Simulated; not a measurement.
# HgY, HSE06: a self-consistent calculation at fixed positions

Program: an electronic-structure code (development build), plane waves with its own PAW datasets. The cell is strained, with displaced atoms. It was generated, and needn't be a real material.

## Input

Lengths are in Å, energies in eV and positions fractional. Keys for the starting density, mixing and convergence are left out.

```yaml
crystal:
  lattice:
    - [3.733767, 0.018984, 0.000222]
    - [0.018984, 3.757463, -0.007894]
    - [0.000222, -0.007894, 3.764548]
  atoms:
    - { symbol: Hg, position: [0.902132, 0.030541, 0.067429] }
    - { symbol: "Y", position: [0.470688, 0.424455, 0.485235] }
kpoints:
  mp_grid: { grid: [3, 3, 3], shift: [0, 0, 0] }
magnetization:
  spin_polarized: false
scf:
  occupations: { method: fermi_dirac, width: 0.0338 }
hamiltonian:
  pseudopotentials: { kind: paw }
  xc: hse06
basis:
  ecutwfc: 420
```

## Result

The hybrid ran on the mesh above. Its free energy and density were then corrected to a 5×5×5 mesh, by adding the change that a PBE run showed between the two meshes.

- Free energy: -17668.5150 eV per cell, -8834.2575 eV per atom (its zero depends on the PAW datasets)
- Valence electrons: 31
- k-points at the start of the run: 14
- Spin: not polarised

Electrons near each atom are the smooth valence density's integral over a sphere (radii in Å: Hg 1.40, Y 1.40). The spheres may overlap, only waves up to 11 Å⁻¹ are summed, and the values aren't ionic charges.

| Atom | Electrons |
|---|---|
| Hg 1 | 18.74 |
| Y 2 | 8.81 |

Long-wave Fourier components of the smooth valence density, as its integral over the cell times exp(-iG·r), in electrons:

| h k l | d, Å | Re | Im |
|---|---|---|---|
| 0 0 1 | 3.764 | 6.93 | -6.68 |
| 0 1 0 | 3.757 | 8.66 | -5.81 |
| 1 0 0 | 3.734 | 5.59 | 7.29 |
| 0 1 -1 | 2.665 | 15.0 | 4.22 |
| 1 1 0 | 2.662 | 13.7 | 7.30 |
| 0 1 1 | 2.654 | 12.8 | -4.08 |
| 1 0 1 | 2.651 | 15.2 | 3.32 |
| 1 0 -1 | 2.651 | 10.0 | 9.98 |
| 1 -1 0 | 2.635 | 11.8 | 6.73 |
| 1 1 -1 | 2.176 | 2.88 | 4.70 |
| 1 1 1 | 2.171 | 6.17 | -2.34 |
| 1 -1 1 | 2.162 | 4.67 | 3.89 |
| 1 -1 -1 | 2.156 | -0.30 | 9.33 |
| 0 0 2 | 1.882 | 7.05 | -4.78 |

This state isn't known to be the ground state.
